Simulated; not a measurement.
# CrCaF6, a composed functional +U: a self-consistent calculation at fixed positions

Program: an electronic-structure code (development build), plane waves with its own PAW datasets. The cell matches entry 1525280 of the Crystallography Open Database, at 0.993 times its volume per atom.

## Input

Lengths are in Å, energies in eV and positions fractional. Keys for the starting density, mixing and convergence are left out.

```yaml
crystal:
  lattice:
    - [2.66140468, 1.53656219, 4.70600788]
    - [-2.66140468, 1.53656219, 4.70600788]
    - [0.0, -3.07312438, 4.70600788]
  atoms:
    - { symbol: Cr, position: [0.0, 0.0, 0.0] }
    - { symbol: Ca, position: [0.5, 0.5, 0.5] }
    - { symbol: F, position: [0.22, 0.63, 0.925] }
    - { symbol: F, position: [0.925, 0.22, 0.63] }
    - { symbol: F, position: [0.63, 0.925, 0.22] }
    - { symbol: F, position: [0.78, 0.37, 0.075] }
    - { symbol: F, position: [0.075, 0.78, 0.37] }
    - { symbol: F, position: [0.37, 0.075, 0.78] }
kpoints:
  mp_grid: { grid: [4, 4, 4], shift: [0.0, 0.0, 0.0] }
magnetization:
  spin_polarized: false
scf:
  occupations: { method: fermi_dirac }
  lower_state_search: "off"
hamiltonian:
  pseudopotentials: { kind: paw }
  xc: { exchange: { pbe: 0.42, rpw86: 0.58 }, correlation: lda }
  hubbard:
    projectors: all-electron-ortho-atomic
    sites: [{ species: Cr, l: d, u: 3.17, j: 0.85 }]
basis:
  ecutwfc: 420
```

## Result

- Free energy: -10200.9732 eV per cell, -1275.1216 eV per atom (its zero depends on the PAW datasets)
- Energy extrapolated to zero smearing: -10200.8310 eV per cell
- Valence electrons: 66
- k-points at the start of the run: 14
- Spin: not polarised

Electrons near each atom are the smooth valence density's integral over a sphere (radii in Å: Cr 1.40, Ca 1.40, F 0.96). The spheres may overlap, only waves up to 11 Å⁻¹ are summed, and the values aren't ionic charges.

| Atom | Electrons |
|---|---|
| Cr 1 | 14.29 |
| Ca 2 | 8.49 |
| F 3 | 6.70 |
| F 4 | 6.70 |
| F 5 | 6.70 |
| F 6 | 6.70 |
| F 7 | 6.70 |
| F 8 | 6.70 |

Eigenvalues of the Hubbard occupation matrices (for one spin):

- Cr 1 3d: 0.22 0.28 0.28 0.61 0.61

Long-wave Fourier components of the smooth valence density, as its integral over the cell times exp(-iG·r), in electrons:

| h k l | d, Å | Re | Im |
|---|---|---|---|
| 1 1 1 | 4.706 | 9.87 | 0.00 |
| 0 1 0 | 4.382 | 8.75 | 0.00 |
| 0 0 1 | 4.382 | 8.75 | 0.00 |
| 1 0 0 | 4.382 | 8.75 | 0.00 |
| 0 1 1 | 3.860 | 20.1 | 0.00 |
| 1 1 0 | 3.860 | 20.1 | 0.00 |
| 1 0 1 | 3.860 | 20.1 | 0.00 |
| 1 2 1 | 2.802 | 12.6 | 0.00 |
| 1 1 2 | 2.802 | 12.6 | 0.00 |
| 2 1 1 | 2.802 | 12.6 | 0.00 |
| 1 -1 0 | 2.661 | -0.86 | 0.00 |
| 0 1 -1 | 2.661 | -0.86 | 0.00 |
| 1 0 -1 | 2.661 | -0.86 | 0.00 |
| 1 2 2 | 2.408 | 0.23 | 0.00 |

This state isn't known to be the ground state.
